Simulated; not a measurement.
# Te6FeSn, a composed functional: a self-consistent calculation at fixed positions

Program: an electronic-structure code (development build), plane waves with its own PAW datasets. The cell is a known structure type with other elements put in, then strained and with its atoms displaced. It was generated, and needn't be a real material.

## Input

Lengths are in Å, energies in eV and positions fractional. Keys for the starting density, mixing and convergence are left out.

```yaml
crystal:
  lattice:
    - [7.297653, -0.099712, -0.044091]
    - [-3.73518, 6.175321, -0.155913]
    - [-3.71683, 1.908895, 6.162967]
  atoms:
    - { symbol: Te, position: [0.421605, 0.972461, 0.257046] }
    - { symbol: Te, position: [0.018625, 0.197851, 0.238209] }
    - { symbol: Te, position: [0.811245, 0.578687, 0.242298] }
    - { symbol: Te, position: [0.592314, 0.022265, 0.75206] }
    - { symbol: Te, position: [0.98646, 0.807687, 0.754137] }
    - { symbol: Te, position: [0.188671, 0.424555, 0.758327] }
    - { symbol: Fe, position: [0.496718, 0.50804, 0.485522] }
    - { symbol: Sn, position: [0.992814, 0.995684, 0.9945] }
kpoints:
  mp_grid: { grid: [3, 3, 3], shift: [0.5, 0.5, 0.0] }
magnetization:
  spin_polarized: false
scf:
  occupations: { method: cold, width: 0.1943 }
  lower_state_search: "off"
hamiltonian:
  pseudopotentials: { kind: paw }
  xc:
    exchange: { pbe: { weight: 1.0, kappa: 0.503, mu: 0.1421 } }
    correlation: { pbe: { weight: 1.0, beta: 0.0412 } }
basis:
  ecutwfc: 420
```

## Result

- Free energy: -51917.5716 eV per cell, -6489.6964 eV per atom (its zero depends on the PAW datasets)
- Energy extrapolated to zero smearing: -51917.5781 eV per cell
- Valence electrons: 126
- k-points at the start of the run: 14
- Spin: not polarised

Electrons near each atom are the smooth valence density's integral over a sphere (radii in Å: Te 1.40, Fe 1.40, Sn 1.40). The spheres may overlap, only waves up to 11 Å⁻¹ are summed, and the values aren't ionic charges.

| Atom | Electrons |
|---|---|
| Te 1 | 13.93 |
| Te 2 | 13.97 |
| Te 3 | 13.95 |
| Te 4 | 14.00 |
| Te 5 | 13.98 |
| Te 6 | 13.93 |
| Fe 7 | 14.81 |
| Sn 8 | 12.60 |

Long-wave Fourier components of the smooth valence density, as its integral over the cell times exp(-iG·r), in electrons:

| h k l | d, Å | Re | Im |
|---|---|---|---|
| 0 0 1 | 6.192 | -0.21 | -0.86 |
| 1 -1 -1 | 5.970 | 11.1 | 0.64 |
| 0 1 0 | 5.913 | 9.30 | 1.59 |
| 1 0 0 | 5.800 | 11.2 | 0.83 |
| 1 -1 0 | 5.285 | 15.0 | 2.72 |
| 1 0 -1 | 5.251 | 19.3 | -1.29 |
| 0 1 1 | 4.975 | 15.6 | 0.92 |
| 0 1 -1 | 3.808 | 28.4 | -2.86 |
| 1 -1 -2 | 3.715 | 30.7 | -1.40 |
| 2 -1 -1 | 3.647 | -6.20 | 2.38 |
| 1 0 1 | 3.643 | 30.3 | 2.89 |
| 1 -2 -1 | 3.603 | -7.72 | -0.58 |
| 1 1 0 | 3.517 | -5.84 | 0.73 |
| 1 0 -2 | 3.245 | -15.1 | 3.14 |

This state isn't known to be the ground state.
